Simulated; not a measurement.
# Sb4V2O10, a composed functional: a self-consistent calculation at fixed positions

Program: an electronic-structure code (development build), plane waves with its own PAW datasets. The cell is strained, with displaced atoms. It was generated, and needn't be a real material.

## Input

Lengths are in Å, energies in eV and positions fractional. Keys for the starting density, mixing and convergence are left out.

```yaml
crystal:
  lattice:
    - [9.04262215, 2.56926775, 0.11141737]
    - [8.96892752, -2.29264379, 0.11614679]
    - [0.42502369, 0.01299764, -5.45176494]
  atoms:
    - { symbol: Sb, position: [0.87099276, 0.44790104, 0.87219448] }
    - { symbol: Sb, position: [0.55371199, 0.12624145, 0.65355509] }
    - { symbol: Sb, position: [0.12333361, 0.55759076, 0.14150086] }
    - { symbol: Sb, position: [0.4374549, 0.88976319, 0.34470448] }
    - { symbol: V, position: [0.36881814, 0.64034712, 0.74330551] }
    - { symbol: V, position: [0.6216482, 0.36565763, 0.24382601] }
    - { symbol: O, position: [0.04173209, 0.96512972, 0.74943911] }
    - { symbol: O, position: [0.95297794, 0.05373565, 0.24934416] }
    - { symbol: O, position: [0.57177243, 0.5673442, 0.98249847] }
    - { symbol: O, position: [0.42192068, 0.42918336, 0.5435129] }
    - { symbol: O, position: [0.43243585, 0.41910259, 0.01735904] }
    - { symbol: O, position: [0.5872404, 0.56155389, 0.48332054] }
    - { symbol: O, position: [0.61066001, 0.80303817, 0.64960608] }
    - { symbol: O, position: [0.20053067, 0.38252132, 0.86035293] }
    - { symbol: O, position: [0.37405307, 0.21431459, 0.3381469] }
    - { symbol: O, position: [0.79499525, 0.61771748, 0.16450697] }
kpoints:
  mp_grid: { grid: [4, 4, 4], shift: [0.0, 0.5, 0.5] }
magnetization:
  spin_polarized: false
scf:
  occupations: { method: gaussian, width: 0.1275 }
  lower_state_search: "off"
hamiltonian:
  pseudopotentials: { kind: paw }
  xc: { exchange: { rpbe: 0.38, b88: 0.62 }, correlation: pbesol }
basis:
  ecutwfc: 420
```

## Result

- Free energy: -37586.9896 eV per cell, -2349.1868 eV per atom (its zero depends on the PAW datasets)
- Energy extrapolated to zero smearing: -37586.9778 eV per cell
- Valence electrons: 146
- k-points at the start of the run: 32
- Spin: not polarised

Electrons near each atom are the smooth valence density's integral over a sphere (radii in Å: Sb 1.40, V 1.40, O 0.95). The spheres may overlap, only waves up to 11 Å⁻¹ are summed, and the values aren't ionic charges.

| Atom | Electrons |
|---|---|
| Sb 1 | 13.35 |
| Sb 2 | 13.34 |
| Sb 3 | 13.56 |
| Sb 4 | 13.32 |
| V 5 | 13.83 |
| V 6 | 13.77 |
| O 7 | 5.73 |
| O 8 | 5.73 |
| O 9 | 5.79 |
| O 10 | 5.81 |
| O 11 | 5.79 |
| O 12 | 5.72 |
| O 13 | 5.72 |
| O 14 | 5.78 |
| O 15 | 5.75 |
| O 16 | 5.79 |

Long-wave Fourier components of the smooth valence density, as its integral over the cell times exp(-iG·r), in electrons:

| h k l | d, Å | Re | Im |
|---|---|---|---|
| 1 1 0 | 8.984 | 6.09 | 0.18 |
| 0 0 1 | 5.457 | 2.68 | -0.58 |
| 1 1 1 | 4.805 | -0.91 | 1.73 |
| 1 0 0 | 4.728 | -33.3 | -0.49 |
| 0 1 0 | 4.656 | -32.1 | -1.69 |
| 1 1 -1 | 4.535 | -0.05 | -1.81 |
| 2 2 0 | 4.492 | 6.94 | 0.01 |
| 2 1 0 | 3.831 | 13.3 | -0.18 |
| 1 2 0 | 3.719 | 13.8 | -1.57 |
| 1 0 1 | 3.608 | 26.9 | -0.55 |
| 2 2 1 | 3.584 | 2.30 | -0.66 |
| 0 1 1 | 3.567 | -28.8 | -0.73 |
| 1 0 -1 | 3.539 | 22.7 | 1.69 |
| 0 1 -1 | 3.517 | -23.1 | -1.16 |

This state isn't known to be the ground state.
